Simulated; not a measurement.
# Ga2P2O8, r2SCAN: a self-consistent calculation at fixed positions

Program: an electronic-structure code (development build), plane waves with its own PAW datasets. The cell is strained, with displaced atoms. It was generated, and needn't be a real material.

## Input

Lengths are in Å, energies in eV and positions fractional. Keys for the starting density, mixing and convergence are left out.

```yaml
crystal:
  lattice:
    - [3.565489, 3.499213, 0.031009]
    - [3.60903, -3.542754, -0.012995]
    - [-0.017752, -0.043366, -6.983193]
  atoms:
    - { symbol: Ga, position: [0.185769, 0.82181, 0.749433] }
    - { symbol: Ga, position: [0.814262, 0.164464, 0.248134] }
    - { symbol: P, position: [0.325801, 0.318316, 0.99376] }
    - { symbol: P, position: [0.67099, 0.671719, 0.498598] }
    - { symbol: O, position: [0.631186, 0.281124, 0.033011] }
    - { symbol: O, position: [0.376897, 0.719917, 0.535871] }
    - { symbol: O, position: [0.276617, 0.630205, 0.960024] }
    - { symbol: O, position: [0.717549, 0.35754, 0.465096] }
    - { symbol: O, position: [0.233964, 0.166388, 0.819384] }
    - { symbol: O, position: [0.759765, 0.842222, 0.312297] }
    - { symbol: O, position: [0.150816, 0.247064, 0.184133] }
    - { symbol: O, position: [0.858507, 0.769931, 0.674159] }
kpoints:
  mp_grid: { grid: [4, 4, 3], shift: [0.5, 0.5, 0.5] }
magnetization:
  spin_polarized: false
scf:
  occupations: { method: fermi_dirac, width: 0.0186 }
  lower_state_search: "off"
hamiltonian:
  pseudopotentials: { kind: paw }
  xc: r2scan
basis:
  ecutwfc: 500
```

## Result

- Free energy: -13653.1720 eV per cell, -1137.7643 eV per atom (its zero depends on the PAW datasets)
- Energy extrapolated to zero smearing: -13653.1720 eV per cell
- Valence electrons: 84
- k-points at the start of the run: 24
- Spin: not polarised

Electrons near each atom are the smooth valence density's integral over a sphere (radii in Å: Ga 1.40, P 1.39, O 0.95). The spheres may overlap, only waves up to 11 Å⁻¹ are summed, and the values aren't ionic charges.

| Atom | Electrons |
|---|---|
| Ga 1 | 13.53 |
| Ga 2 | 13.57 |
| P 3 | 8.91 |
| P 4 | 8.61 |
| O 5 | 5.93 |
| O 6 | 5.97 |
| O 7 | 5.90 |
| O 8 | 5.85 |
| O 9 | 5.98 |
| O 10 | 5.94 |
| O 11 | 5.87 |
| O 12 | 5.93 |

Long-wave Fourier components of the smooth valence density, as the integral over the cell of the density times exp(-iG·r), in electrons:

| h k l | d, Å | Re | Im |
|---|---|---|---|
| 0 0 1 | 6.983 | 0.00 | 0.09 |
| 0 1 0 | 5.056 | 4.75 | -0.13 |
| 1 0 0 | 4.995 | 3.55 | -0.04 |
| 0 1 1 | 4.106 | -23.4 | -15.6 |
| 1 0 -1 | 4.087 | -24.5 | -14.7 |
| 0 1 -1 | 4.085 | 22.6 | -14.0 |
| 1 0 1 | 4.039 | 24.8 | -14.2 |
| 1 1 0 | 3.587 | 18.2 | 1.69 |
| 1 -1 0 | 3.521 | -2.88 | 1.31 |
| 0 0 2 | 3.491 | -10.4 | -0.17 |
| 1 1 -1 | 3.197 | -1.45 | 6.51 |
| 1 1 1 | 3.184 | 0.71 | 7.96 |
| 1 -1 -1 | 3.159 | -19.5 | 0.66 |
| 1 -1 1 | 3.128 | 19.2 | -0.39 |

This state isn't known to be the ground state.
